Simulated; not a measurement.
# Pd4Sn4, PBEsol: a self-consistent calculation at fixed positions

Program: an electronic-structure code (development build), plane waves with its own PAW datasets. The cell matches entry 9008938 of the Crystallography Open Database, at 0.966 times its volume per atom.

## Input

Lengths are in Å, energies in eV and positions fractional. Keys for the starting density, mixing and convergence are left out.

```yaml
crystal:
  lattice:
    - [6.24747982, 0.0, 0.0]
    - [0.0, 6.05966001, 0.0]
    - [0.0, 0.0, 3.82559286]
  atoms:
    - { symbol: Pd, position: [0.182, 0.007, 0.25], spin: 1, spin_axis: [-0.92829, -0.18802, 0.32082] }
    - { symbol: Pd, position: [0.818, 0.993, 0.75], spin: 1, spin_axis: [0.69844, 0.55842, -0.4476] }
    - { symbol: Pd, position: [0.682, 0.493, 0.75], spin: 1, spin_axis: [0.06764, 0.8431, -0.53349] }
    - { symbol: Pd, position: [0.318, 0.507, 0.25], spin: 1, spin_axis: [0.74167, -0.06634, 0.66748] }
    - { symbol: Sn, position: [0.59, 0.182, 0.25] }
    - { symbol: Sn, position: [0.41, 0.818, 0.75] }
    - { symbol: Sn, position: [0.09, 0.318, 0.75] }
    - { symbol: Sn, position: [0.91, 0.682, 0.25] }
kpoints:
  mp_grid: { grid: [3, 3, 5], shift: [0.5, 0.5, 0.5] }
magnetization:
  noncollinear: true
  spin_orbit: false
scf:
  occupations: { method: fermi_dirac }
hamiltonian:
  pseudopotentials: { kind: paw }
  xc: pbesol
basis:
  ecutwfc: 420
```

## Result

- Free energy: -51430.1308 eV per cell, -6428.7664 eV per atom (its zero depends on the PAW datasets)
- Energy extrapolated to zero smearing: -51430.1054 eV per cell
- Valence electrons: 128
- k-points at the start of the run: 27
- Spin: spinor wavefunctions, with every site's spin moment under 0.01 μB

Electrons near each atom are the smooth valence density's integral over a sphere (radii in Å: Pd 1.40, Sn 1.40). The spheres may overlap, only waves up to 11 Å⁻¹ are summed, and the values aren't ionic charges.

| Atom | Electrons |
|---|---|
| Pd 1 | 17.50 |
| Pd 2 | 17.50 |
| Pd 3 | 17.50 |
| Pd 4 | 17.50 |
| Sn 5 | 12.43 |
| Sn 6 | 12.43 |
| Sn 7 | 12.43 |
| Sn 8 | 12.43 |

Long-wave Fourier components of the smooth valence density, as its integral over the cell times exp(-iG·r), in electrons:

| h k l | d, Å | Re | Im |
|---|---|---|---|
| 1 1 0 | 4.350 | 9.34 | 0.00 |
| 1 -1 0 | 4.350 | 9.34 | 0.00 |
| 1 0 1 | 3.263 | -26.5 | 0.00 |
| 1 0 -1 | 3.263 | 26.5 | 0.00 |
| 2 0 0 | 3.124 | -17.3 | 0.00 |
| 0 2 0 | 3.030 | 25.3 | 0.00 |
| 1 1 1 | 2.873 | 23.2 | 0.00 |
| 1 1 -1 | 2.873 | -23.2 | 0.00 |
| 1 -1 1 | 2.873 | -23.2 | 0.00 |
| 1 -1 -1 | 2.873 | 23.2 | 0.00 |
| 2 1 0 | 2.776 | -26.4 | 0.00 |
| 2 -1 0 | 2.776 | 26.4 | 0.00 |
| 1 2 0 | 2.726 | 8.70 | 0.00 |
| 1 -2 0 | 2.726 | -8.70 | 0.00 |

This state isn't known to be the ground state.
